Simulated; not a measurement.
# O, PBE: a self-consistent calculation at fixed positions

Program: an electronic-structure code (development build), plane waves with its own PAW datasets. The system is an isolated atom, molecule or cluster in a periodic box.

## Input

Lengths are in Å, energies in eV and positions fractional. Keys for the starting density, mixing and convergence are left out.

```yaml
crystal:
  lattice:
    - [8.375179, 0.0, 0.0]
    - [0.0, 8.153784, 0.0]
    - [0.0, 0.0, 8.331012]
  atoms:
    - { symbol: O, position: [0.5, 0.5, 0.5], spin: 2.0 }
kpoints:
  mp_grid: { grid: [1, 1, 1], shift: [0.0, 0.0, 0.0] }
magnetization:
  spin_polarized: true
scf:
  occupations: { method: fermi_dirac, width: 0.0146 }
hamiltonian:
  pseudopotentials: { kind: paw }
  xc: pbe
basis:
  ecutwfc: 420
```

## Result

- Free energy: -561.8431 eV per cell, -561.8431 eV per atom (its zero depends on the PAW datasets)
- Energy extrapolated to zero smearing: -561.8431 eV per cell
- Valence electrons: 6
- k-points at the start of the run: 1 (the crystal's symmetry wasn't imposed)
- Spin: collinear
- Total spin moment of the cell: about 2.0 μB

Electrons near each atom are the smooth valence density's integral over a sphere (radii in Å: O 0.95). The spheres may overlap, only waves up to 11 Å⁻¹ are summed, and the values aren't ionic charges. The spin moments are the program's own, from other spheres that don't overlap.

| Atom | Electrons | Spin moment, μB |
|---|---|---|
| O 1 | 5.02 | 2.00 |

Long-wave Fourier components of the smooth valence density, as its integral over the cell times exp(-iG·r), in electrons:

| h k l | d, Å | Re | Im |
|---|---|---|---|
| 1 0 0 | 8.375 | -5.71 | 0.00 |
| 0 0 1 | 8.331 | -5.73 | 0.00 |
| 0 1 0 | 8.154 | -5.67 | 0.00 |
| 1 0 1 | 5.907 | 5.45 | 0.00 |
| 1 0 -1 | 5.907 | 5.46 | 0.00 |
| 1 1 0 | 5.842 | 5.34 | 0.00 |
| 1 -1 0 | 5.842 | 5.46 | 0.00 |
| 0 1 1 | 5.827 | 5.41 | 0.00 |
| 0 1 -1 | 5.827 | 5.42 | 0.00 |
| 1 1 1 | 4.783 | -5.11 | 0.00 |
| 1 1 -1 | 4.783 | -5.11 | 0.00 |
| 1 -1 1 | 4.783 | -5.22 | 0.00 |
| 1 -1 -1 | 4.783 | -5.22 | 0.00 |
| 2 0 0 | 4.188 | 4.95 | 0.00 |

This state isn't known to be the ground state.
